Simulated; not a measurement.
# Os2, r2SCAN: a self-consistent calculation at fixed positions

Program: an electronic-structure code (development build), plane waves with its own PAW datasets. The cell is a known structure type with other elements put in, at an estimated volume. It was generated, and needn't be a real material.

## Input

Lengths are in Å, energies in eV and positions fractional. Keys for the starting density, mixing and convergence are left out.

```yaml
crystal:
  lattice:
    - [2.492883, 0.0, 0.0]
    - [-1.246442, 2.158901, 0.0]
    - [0.0, 0.0, 4.023039]
  atoms:
    - { symbol: Os, position: [0.3333, 0.6667, 0.25] }
    - { symbol: Os, position: [0.6666, 0.3333, 0.75] }
kpoints:
  mp_grid: { grid: [8, 8, 5], shift: [0.0, 0.0, 0.5] }
magnetization:
  spin_polarized: false
scf:
  occupations: { method: fermi_dirac, width: 0.0477 }
  lower_state_search: "off"
hamiltonian:
  pseudopotentials: { kind: paw }
  xc: r2scan
basis:
  ecutwfc: 500
```

## Result

- Free energy: -22792.1366 eV per cell, -11396.0683 eV per atom (its zero depends on the PAW datasets)
- Energy extrapolated to zero smearing: -22792.1336 eV per cell
- Valence electrons: 32
- k-points at the start of the run: 63
- Spin: not polarised

Electrons near each atom are the smooth valence density's integral over a sphere (radii in Å: Os 1.40). The spheres may overlap, only waves up to 11 Å⁻¹ are summed, and the values aren't ionic charges.

| Atom | Electrons |
|---|---|
| Os 1 | 16.50 |
| Os 2 | 16.50 |

Long-wave Fourier components of the smooth valence density, as its integral over the cell times exp(-iG·r), in electrons:

| h k l | d, Å | Re | Im |
|---|---|---|---|
| 0 1 0 | 2.159 | -5.87 | 0.00 |
| 1 -1 0 | 2.159 | -5.87 | 0.00 |
| 1 0 0 | 2.159 | -5.87 | 0.00 |
| 0 0 2 | 2.011 | -10.3 | 0.00 |
| 0 1 1 | 1.902 | 8.00 | 0.00 |
| 0 1 -1 | 1.902 | -8.00 | 0.00 |
| 1 -1 1 | 1.902 | 8.00 | 0.00 |
| 1 -1 -1 | 1.902 | -8.00 | 0.00 |
| 1 0 1 | 1.902 | -8.00 | 0.00 |
| 1 0 -1 | 1.902 | 8.00 | 0.00 |
| 0 1 2 | 1.472 | 2.40 | 0.00 |
| 0 1 -2 | 1.472 | 2.40 | 0.00 |
| 1 0 2 | 1.472 | 2.40 | 0.00 |
| 1 0 -2 | 1.472 | 2.40 | 0.00 |

This state isn't known to be the ground state.
